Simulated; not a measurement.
# PdH3EuMn3ZnN, r2SCAN: a self-consistent calculation at fixed positions

Program: an electronic-structure code (development build), plane waves with its own PAW datasets. The cell is a stack of two films. It was generated, and needn't be a real material.

## Input

Lengths are in Å, energies in eV and positions fractional. Keys for the starting density, mixing and convergence are left out.

```yaml
crystal:
  lattice:
    - [3.84885, 0.018047, -0.010791]
    - [0.018047, 3.880278, 0.039913]
    - [-0.023378, 0.086465, 8.386748]
  atoms:
    - { symbol: Pd, position: [0.767582, 0.969468, 0.116078] }
    - { symbol: H, position: [0.764011, 0.001476, 0.337997] }
    - { symbol: H, position: [0.280806, 0.01416, 0.104946] }
    - { symbol: H, position: [0.814676, 0.488618, 0.106818] }
    - { symbol: Eu, position: [0.285808, 0.472112, 0.33541] }
    - { symbol: Mn, position: [0.324096, 0.85886, 0.611355] }
    - { symbol: Mn, position: [0.820319, 0.347996, 0.605672] }
    - { symbol: Mn, position: [0.82341, 0.847942, 0.848474] }
    - { symbol: Zn, position: [0.346715, 0.352052, 0.859474] }
    - { symbol: "N", position: [0.790633, 0.86251, 0.611721] }
kpoints:
  mp_grid: { grid: [5, 5, 2], shift: [0.5, 0.5, 0.5] }
magnetization:
  spin_polarized: false
scf:
  occupations: { method: methfessel_paxton, width: 0.0198 }
hamiltonian:
  pseudopotentials: { kind: paw }
  xc: r2scan
basis:
  ecutwfc: 500
```

## Result

- Free energy: -31225.8626 eV per cell, -3122.5863 eV per atom (its zero depends on the PAW datasets)
- Energy extrapolated to zero smearing: -31225.8628 eV per cell
- Valence electrons: 100
- k-points at the start of the run: 25
- Spin: not polarised

Electrons near each atom are the smooth valence density's integral over a sphere (radii in Å: Pd 1.40, H 0.66, Eu 1.40, Mn 1.40, Zn 1.40, N 1.02). The spheres may overlap, only waves up to 11 Å⁻¹ are summed, and the values aren't ionic charges.

| Atom | Electrons |
|---|---|
| Pd 1 | 17.49 |
| H 2 | 0.62 |
| H 3 | 0.61 |
| H 4 | 0.60 |
| Eu 5 | 14.71 |
| Mn 6 | 15.08 |
| Mn 7 | 14.92 |
| Mn 8 | 14.65 |
| Zn 9 | 11.15 |
| N 10 | 5.10 |

Long-wave Fourier components of the smooth valence density, as its integral over the cell times exp(-iG·r), in electrons:

| h k l | d, Å | Re | Im |
|---|---|---|---|
| 0 0 1 | 8.385 | -4.58 | 14.8 |
| 0 0 2 | 4.193 | -4.38 | -11.0 |
| 0 1 0 | 3.880 | 7.13 | 4.97 |
| 1 0 0 | 3.849 | -0.33 | 9.69 |
| 0 1 1 | 3.549 | 9.17 | 5.23 |
| 1 0 -1 | 3.506 | 5.79 | 11.4 |
| 0 1 -1 | 3.494 | 16.4 | -1.33 |
| 1 0 1 | 3.490 | -3.01 | 14.0 |
| 0 1 2 | 2.877 | 8.53 | -21.0 |
| 1 0 -2 | 2.843 | -18.3 | 8.54 |
| 1 0 2 | 2.827 | 20.1 | 0.64 |
| 0 1 -2 | 2.819 | 0.06 | 19.3 |
| 0 0 3 | 2.795 | -3.60 | 16.4 |
| 1 1 0 | 2.745 | -0.87 | 20.3 |

This state isn't known to be the ground state.
